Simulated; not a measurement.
# Co2RbO6Na6Li, r2SCAN: a self-consistent calculation at fixed positions

Program: an electronic-structure code (development build), plane waves with its own PAW datasets. The cell is a crystal's, with a point defect. It was generated, and needn't be a real material.

## Input

Lengths are in Å, energies in eV and positions fractional. Keys for the starting density, mixing and convergence are left out.

```yaml
crystal:
  lattice:
    - [-0.029242, 4.129987, 0.013343]
    - [5.549582, -2.101235, -0.01096]
    - [0.207043, -0.033983, -10.712411]
  atoms:
    - { symbol: Co, position: [0.571748, 0.16545, 0.766033], spin: 3.0 }
    - { symbol: Co, position: [0.405608, 0.821752, 0.243139], spin: -3.0 }
    - { symbol: Rb, position: [0.025836, 0.003388, 0.005475] }
    - { symbol: O, position: [0.648217, 0.358283, 0.594572] }
    - { symbol: O, position: [0.33029, 0.653434, 0.393833] }
    - { symbol: O, position: [0.307505, 0.623653, 0.101281] }
    - { symbol: O, position: [0.69965, 0.370655, 0.891796] }
    - { symbol: Na, position: [0.247109, 0.542902, 0.893417] }
    - { symbol: Na, position: [0.726737, 0.473936, 0.108474] }
    - { symbol: Na, position: [0.508156, 0.996484, 0.505454] }
    - { symbol: Na, position: [0.858606, 0.70004, 0.716273] }
    - { symbol: Na, position: [0.163723, 0.273083, 0.287686] }
    - { symbol: O, position: [0.411717, 0.819174, 0.7344] }
    - { symbol: O, position: [0.56976, 0.157213, 0.275709] }
    - { symbol: Li, position: [0.230317, 0.452671, 0.594602] }
    - { symbol: Na, position: [0.802431, 0.543796, 0.410539] }
kpoints:
  mp_grid: { grid: [5, 3, 2], shift: [0.5, 0.5, 0.5] }
magnetization:
  spin_polarized: true
scf:
  occupations: { method: fermi_dirac, width: 0.0584 }
hamiltonian:
  pseudopotentials: { kind: paw }
  xc: r2scan
basis:
  ecutwfc: 500
```

## Result

- Free energy: -26095.4609 eV per cell, -1630.9663 eV per atom (its zero depends on the PAW datasets)
- Energy extrapolated to zero smearing: -26095.4608 eV per cell
- Valence electrons: 136
- k-points at the start of the run: 15
- Spin: collinear
- Total spin moment of the cell: about 0.0 μB

Electrons near each atom are the smooth valence density's integral over a sphere (radii in Å: Co 1.39, Rb 1.40, O 0.95, Na 1.40, Li 1.40). The spheres may overlap, only waves up to 11 Å⁻¹ are summed, and the values aren't ionic charges. The spin moments are the program's own, from other spheres that don't overlap.

| Atom | Electrons | Spin moment, μB |
|---|---|---|
| Co 1 | 16.81 | 2.29 |
| Co 2 | 17.02 | -2.32 |
| Rb 3 | 7.46 | 0.00 |
| O 4 | 5.63 | 0.12 |
| O 5 | 5.70 | -0.14 |
| O 6 | 5.65 | -0.17 |
| O 7 | 5.69 | 0.21 |
| Na 8 | 8.58 | 0.00 |
| Na 9 | 8.50 | 0.00 |
| Na 10 | 8.40 | 0.00 |
| Na 11 | 8.58 | 0.00 |
| Na 12 | 8.59 | 0.00 |
| O 13 | 5.64 | 0.14 |
| O 14 | 5.66 | -0.13 |
| Li 15 | 2.80 | 0.00 |
| Na 16 | 8.68 | 0.00 |

Long-wave Fourier components of the smooth valence density, as its integral over the cell times exp(-iG·r), in electrons:

| h k l | d, Å | Re | Im |
|---|---|---|---|
| 0 0 1 | 10.712 | 0.25 | -3.26 |
| 0 1 0 | 5.534 | -9.50 | 3.12 |
| 0 0 2 | 5.356 | -26.6 | 7.06 |
| 0 1 1 | 4.957 | 6.73 | 0.90 |
| 0 1 -1 | 4.877 | -15.9 | -3.08 |
| 0 1 2 | 3.888 | -7.18 | -3.62 |
| 1 -1 0 | 3.886 | -35.2 | -8.07 |
| 1 0 0 | 3.852 | -34.2 | 1.13 |
| 0 1 -2 | 3.811 | -18.7 | 2.64 |
| 1 -1 -1 | 3.668 | -9.25 | 5.53 |
| 1 -1 1 | 3.638 | 23.8 | 1.89 |
| 1 0 1 | 3.626 | -8.38 | -5.64 |
| 1 0 -1 | 3.623 | 26.1 | -4.20 |
| 0 0 3 | 3.571 | -0.89 | -4.93 |

This state isn't known to be the ground state.
